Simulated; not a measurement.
# Te2, PBE: a self-consistent calculation at fixed positions

Program: an electronic-structure code (development build), plane waves with its own PAW datasets. The cell is a known structure type with other elements put in, then strained and with its atoms displaced. It was generated, and needn't be a real material.

## Input

Lengths are in Å, energies in eV and positions fractional. Keys for the starting density, mixing and convergence are left out.

```yaml
crystal:
  lattice:
    - [-0.03825, 3.196609, 3.235101]
    - [3.278965, 0.002565, 3.194286]
    - [3.189289, 3.066118, 0.092241]
  atoms:
    - { symbol: Te, position: [0.01026, 0.024363, 0.981182] }
    - { symbol: Te, position: [0.508313, 0.52268, 0.523981] }
kpoints:
  mp_grid: { grid: [5, 5, 5], shift: [0.5, 0.0, 0.5] }
magnetization:
  spin_polarized: false
scf:
  occupations: { method: fermi_dirac }
  lower_state_search: "off"
hamiltonian:
  pseudopotentials: { kind: paw }
  xc: pbe
basis:
  ecutwfc: 420
```

## Result

- Free energy: -13959.7607 eV per cell, -6979.8804 eV per atom (its zero depends on the PAW datasets)
- Energy extrapolated to zero smearing: -13959.7394 eV per cell
- Valence electrons: 32
- k-points at the start of the run: 63
- Spin: not polarised

Electrons near each atom are the smooth valence density's integral over a sphere (radii in Å: Te 1.40). The spheres may overlap, only waves up to 11 Å⁻¹ are summed, and the values aren't ionic charges.

| Atom | Electrons |
|---|---|
| Te 1 | 13.95 |
| Te 2 | 13.95 |

Long-wave Fourier components of the smooth valence density, as its integral over the cell times exp(-iG·r), in electrons:

| h k l | d, Å | Re | Im |
|---|---|---|---|
| 1 0 0 | 3.757 | -0.01 | -0.13 |
| 1 1 1 | 3.697 | 0.59 | 2.59 |
| 0 1 0 | 3.689 | -0.02 | -0.12 |
| 0 0 1 | 3.554 | 0.05 | 2.83 |
| 0 1 1 | 3.251 | 19.5 | -3.23 |
| 1 1 0 | 3.166 | 19.1 | -4.00 |
| 1 0 1 | 3.126 | 19.1 | -1.43 |
| 1 -1 0 | 2.300 | 14.2 | 1.27 |
| 1 2 1 | 2.288 | 13.1 | -5.08 |
| 2 1 1 | 2.274 | 13.4 | -3.87 |
| 1 0 -1 | 2.249 | 13.7 | -0.58 |
| 1 1 2 | 2.209 | 12.7 | -3.10 |
| 0 1 -1 | 2.179 | 13.1 | -1.73 |
| 0 2 1 | 1.972 | 0.44 | 1.37 |

This state isn't known to be the ground state.
